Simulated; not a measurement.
# Y2P2O8, a composed functional: a self-consistent calculation at fixed positions

Program: an electronic-structure code (development build), plane waves with its own PAW datasets. The cell matches entry 1011143 of the Crystallography Open Database, at 1.022 times its volume per atom.

## Input

Lengths are in Å, energies in eV and positions fractional. Keys for the starting density, mixing and convergence are left out.

```yaml
crystal:
  lattice:
    - [-3.4564492, 3.4564492, 3.1098976]
    - [3.4564492, -3.4564492, 3.1098976]
    - [3.4564492, 3.4564492, -3.1098976]
  atoms:
    - { symbol: "Y", position: [0.0, 0.0, 0.0] }
    - { symbol: "Y", position: [0.75, 0.25, 0.5] }
    - { symbol: P, position: [0.5, 0.5, 0.0] }
    - { symbol: P, position: [0.25, 0.75, 0.5] }
    - { symbol: O, position: [0.481, 0.304, 0.177] }
    - { symbol: O, position: [0.054, 0.377, 0.323] }
    - { symbol: O, position: [0.127, 0.304, 0.823] }
    - { symbol: O, position: [0.054, 0.731, 0.677] }
    - { symbol: O, position: [0.269, 0.946, 0.323] }
    - { symbol: O, position: [0.696, 0.519, 0.823] }
    - { symbol: O, position: [0.623, 0.946, 0.677] }
    - { symbol: O, position: [0.696, 0.873, 0.177] }
kpoints:
  mp_grid: { grid: [4, 4, 4], shift: [0.5, 0.5, 0.5] }
magnetization:
  spin_polarized: false
scf:
  occupations: { method: fermi_dirac }
hamiltonian:
  pseudopotentials: { kind: paw }
  xc:
    exchange: { pbe: { weight: 1.0, kappa: 0.891, mu: 0.1797 } }
    correlation: { pbe: 1.0 }
basis:
  ecutwfc: 420
```

## Result

- Free energy: -13675.4045 eV per cell, -1139.6170 eV per atom (its zero depends on the PAW datasets)
- Energy extrapolated to zero smearing: -13675.4045 eV per cell
- Valence electrons: 80
- k-points at the start of the run: 11
- Spin: not polarised

Electrons near each atom are the smooth valence density's integral over a sphere (radii in Å: Y 1.40, P 1.39, O 0.95). The spheres may overlap, only waves up to 11 Å⁻¹ are summed, and the values aren't ionic charges.

| Atom | Electrons |
|---|---|
| Y 1 | 9.20 |
| Y 2 | 9.20 |
| P 3 | 6.56 |
| P 4 | 6.56 |
| O 5 | 5.75 |
| O 6 | 5.75 |
| O 7 | 5.75 |
| O 8 | 5.75 |
| O 9 | 5.75 |
| O 10 | 5.75 |
| O 11 | 5.75 |
| O 12 | 5.75 |

Long-wave Fourier components of the smooth valence density, as its integral over the cell times exp(-iG·r), in electrons:

| h k l | d, Å | Re | Im |
|---|---|---|---|
| 0 1 0 | 4.624 | 5.22 | -5.22 |
| 0 1 -1 | 4.624 | 5.22 | 5.22 |
| 1 0 0 | 4.624 | 5.22 | 5.22 |
| 1 0 -1 | 4.624 | 5.22 | -5.22 |
| 1 -1 1 | 3.456 | 23.6 | 0.00 |
| 1 -1 -1 | 3.456 | 23.6 | 0.00 |
| 0 1 1 | 2.768 | -4.28 | -4.28 |
| 0 1 -2 | 2.768 | -4.28 | 4.28 |
| 1 0 1 | 2.768 | -4.28 | 4.28 |
| 1 0 -2 | 2.768 | -4.28 | -4.28 |
| 2 -1 0 | 2.768 | -4.28 | 4.28 |
| 1 -2 0 | 2.768 | -4.28 | 4.28 |
| 1 -2 1 | 2.768 | -4.28 | -4.28 |
| 2 -1 -1 | 2.768 | -4.28 | -4.28 |

This state isn't known to be the ground state.
